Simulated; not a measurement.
# Nb2Al2, LDA with spin-orbit coupling: a self-consistent calculation at fixed positions

Program: an electronic-structure code (development build), plane waves with its own PAW datasets. The cell is a known structure type with other elements put in, at an estimated volume. It was generated, and needn't be a real material.

## Input

Lengths are in Å, energies in eV and positions fractional. Keys for the starting density, mixing and convergence are left out.

```yaml
crystal:
  lattice:
    - [1.769741, 3.065277, 0.0]
    - [-1.769741, 3.065277, 0.0]
    - [0.0, 0.0, 5.744691]
  atoms:
    - { symbol: Nb, position: [0.33333, 0.33334, 0.0], spin: 1, spin_axis: [0.0, 0.0, 1.0] }
    - { symbol: Nb, position: [0.66666, 0.66667, 0.5], spin: 1, spin_axis: [0.0, 0.0, 1.0] }
    - { symbol: Al, position: [0.33333, 0.33334, 0.3779] }
    - { symbol: Al, position: [0.66666, 0.66667, 0.8779] }
kpoints:
  mp_grid: { grid: [6, 6, 3], shift: [0.0, 0.0, 0.0] }
magnetization:
  noncollinear: true
  spin_orbit: true
scf:
  occupations: { method: fermi_dirac }
hamiltonian:
  pseudopotentials: { kind: paw_fr }
  xc: lda
basis:
  ecutwfc: 420
```

## Result

- Free energy: -9900.3213 eV per cell, -2475.0803 eV per atom (its zero depends on the PAW datasets)
- Energy extrapolated to zero smearing: -9900.2645 eV per cell
- Valence electrons: 32
- k-points at the start of the run: 15
- Spin: spinor wavefunctions, with every site's spin moment under 0.01 μB

Electrons near each atom are the smooth valence density's integral over a sphere (radii in Å: Nb 1.40, Al 1.40). The spheres may overlap, only waves up to 11 Å⁻¹ are summed, and the values aren't ionic charges.

| Atom | Electrons |
|---|---|
| Nb 1 | 12.13 |
| Nb 2 | 12.13 |
| Al 3 | 3.85 |
| Al 4 | 3.85 |

Long-wave Fourier components of the smooth valence density, as its integral over the cell times exp(-iG·r), in electrons:

| h k l | d, Å | Re | Im |
|---|---|---|---|
| 0 1 0 | 3.065 | -7.60 | 0.00 |
| 1 0 0 | 3.065 | -7.60 | 0.00 |
| 1 1 0 | 3.065 | -7.60 | 0.00 |
| 0 0 2 | 2.872 | 13.0 | 0.93 |
| 0 1 1 | 2.704 | -0.39 | -10.1 |
| 0 1 -1 | 2.704 | 0.39 | -10.1 |
| 1 0 1 | 2.704 | -0.39 | -10.1 |
| 1 0 -1 | 2.704 | 0.39 | -10.1 |
| 1 1 1 | 2.704 | 0.39 | 10.1 |
| 1 1 -1 | 2.704 | -0.39 | 10.1 |
| 0 1 2 | 2.096 | -4.10 | 0.06 |
| 0 1 -2 | 2.096 | -4.10 | -0.06 |
| 1 0 2 | 2.096 | -4.10 | 0.06 |
| 1 0 -2 | 2.096 | -4.10 | -0.06 |

This state isn't known to be the ground state.
